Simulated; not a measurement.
# ThAs, a composed functional: a self-consistent calculation at fixed positions

Program: an electronic-structure code (development build), plane waves with its own PAW datasets. The cell is strained, with displaced atoms. It was generated, and needn't be a real material.

## Input

Lengths are in Å, energies in eV and positions fractional. Keys for the starting density, mixing and convergence are left out.

```yaml
crystal:
  lattice:
    - [0.168712, 3.148368, 3.111393]
    - [3.009504, 0.154544, 3.125561]
    - [2.973799, 3.126831, 0.190249]
  atoms:
    - { symbol: Th, position: [0.985269, 0.998164, 0.007039] }
    - { symbol: As, position: [0.509905, 0.500864, 0.501778] }
kpoints:
  mp_grid: { grid: [5, 5, 5], shift: [0.0, 0.5, 0.0] }
magnetization:
  spin_polarized: false
scf:
  occupations: { method: fermi_dirac, width: 0.124 }
  lower_state_search: "off"
hamiltonian:
  pseudopotentials: { kind: paw }
  xc: { exchange: { rpbe: 0.45, b88: 0.55 }, correlation: pbe }
basis:
  ecutwfc: 420
```

## Result

- Free energy: -18137.0819 eV per cell, -9068.5410 eV per atom (its zero depends on the PAW datasets)
- Energy extrapolated to zero smearing: -18137.0499 eV per cell
- Valence electrons: 27
- k-points at the start of the run: 63
- Spin: not polarised

Electrons near each atom are the smooth valence density's integral over a sphere (radii in Å: Th 1.40, As 1.40). The spheres may overlap, only waves up to 11 Å⁻¹ are summed, and the values aren't ionic charges.

| Atom | Electrons |
|---|---|
| Th 1 | 8.55 |
| As 2 | 14.35 |

Long-wave Fourier components of the smooth valence density, as its integral over the cell times exp(-iG·r), in electrons:

| h k l | d, Å | Re | Im |
|---|---|---|---|
| 1 1 1 | 3.656 | -6.00 | 1.23 |
| 0 1 0 | 3.419 | -6.14 | 0.12 |
| 1 0 0 | 3.386 | -6.16 | 1.13 |
| 0 0 1 | 3.361 | -6.18 | -0.09 |
| 1 0 1 | 3.054 | 14.2 | -0.56 |
| 1 1 0 | 3.014 | 13.9 | -0.29 |
| 0 1 1 | 2.900 | 13.3 | -0.28 |
| 2 1 1 | 2.208 | 9.41 | -0.87 |
| 1 2 1 | 2.164 | 9.17 | -0.55 |
| 1 1 2 | 2.148 | 9.07 | -0.67 |
| 0 1 -1 | 2.088 | 8.76 | 0.11 |
| 1 -1 0 | 2.061 | 8.54 | -0.32 |
| 1 0 -1 | 2.023 | 8.29 | -0.22 |
| 2 1 2 | 1.895 | -5.79 | 1.11 |

This state isn't known to be the ground state.
